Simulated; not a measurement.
# Li4Pb2Cd2, a composed functional: a self-consistent calculation at fixed positions

Program: an electronic-structure code (development build), plane waves with its own PAW datasets. The cell is a crystal's, with a point defect. It was generated, and needn't be a real material.

## Input

Lengths are in Å, energies in eV and positions fractional. Keys for the starting density, mixing and convergence are left out.

```yaml
crystal:
  lattice:
    - [-3.574258, 6.943875, 3.423478]
    - [3.522491, -0.040591, 3.452891]
    - [3.452772, 3.39663, 0.029128]
  atoms:
    - { symbol: Li, position: [0.12375, 0.336352, 0.249975] }
    - { symbol: Li, position: [0.628186, 0.879112, 0.201112] }
    - { symbol: Pb, position: [0.002548, 0.008355, 0.991154] }
    - { symbol: Pb, position: [0.492393, 0.485943, 0.017163] }
    - { symbol: Li, position: [0.369659, 0.113866, 0.767988] }
    - { symbol: Cd, position: [0.871642, 0.641719, 0.72386] }
    - { symbol: Cd, position: [0.232161, 0.743421, 0.490951] }
    - { symbol: Li, position: [0.762064, 0.227729, 0.514315] }
kpoints:
  mp_grid: { grid: [3, 4, 5], shift: [0.5, 0.5, 0.0] }
magnetization:
  spin_polarized: false
scf:
  occupations: { method: fermi_dirac, width: 0.0751 }
  lower_state_search: "off"
hamiltonian:
  pseudopotentials: { kind: paw }
  xc: { exchange: r2scan, correlation: pbesol }
basis:
  ecutwfc: 500
```

## Result

- Free energy: -41248.6880 eV per cell, -5156.0860 eV per atom (its zero depends on the PAW datasets)
- Energy extrapolated to zero smearing: -41248.6636 eV per cell
- Valence electrons: 80
- k-points at the start of the run: 30
- Spin: not polarised

Electrons near each atom are the smooth valence density's integral over a sphere (radii in Å: Li 1.40, Pb 1.40, Cd 1.40). The spheres may overlap, only waves up to 11 Å⁻¹ are summed, and the values aren't ionic charges.

| Atom | Electrons |
|---|---|
| Li 1 | 2.63 |
| Li 2 | 2.55 |
| Pb 3 | 12.15 |
| Pb 4 | 12.09 |
| Li 5 | 2.61 |
| Cd 6 | 18.78 |
| Cd 7 | 18.69 |
| Li 8 | 2.50 |

Long-wave Fourier components of the smooth valence density, as its integral over the cell times exp(-iG·r), in electrons:

| h k l | d, Å | Re | Im |
|---|---|---|---|
| 1 0 0 | 8.036 | 13.4 | -5.16 |
| 0 1 1 | 4.191 | -7.54 | -24.1 |
| 0 1 0 | 4.166 | -8.28 | 23.1 |
| 1 0 1 | 4.117 | -15.3 | 22.3 |
| 1 -1 0 | 4.040 | 4.01 | -14.3 |
| 2 0 0 | 4.018 | 0.96 | 11.1 |
| 1 1 1 | 3.979 | 1.92 | -16.8 |
| 0 0 1 | 3.934 | -0.32 | 12.3 |
| 1 -1 -1 | 3.499 | 13.5 | 1.85 |
| 2 0 1 | 3.443 | 13.0 | 0.22 |
| 1 1 0 | 3.431 | 13.0 | 3.54 |
| 2 -1 0 | 3.230 | 7.15 | 4.81 |
| 2 1 1 | 3.156 | 4.84 | 3.04 |
| 1 0 -1 | 3.144 | 5.78 | 0.70 |

This state isn't known to be the ground state.
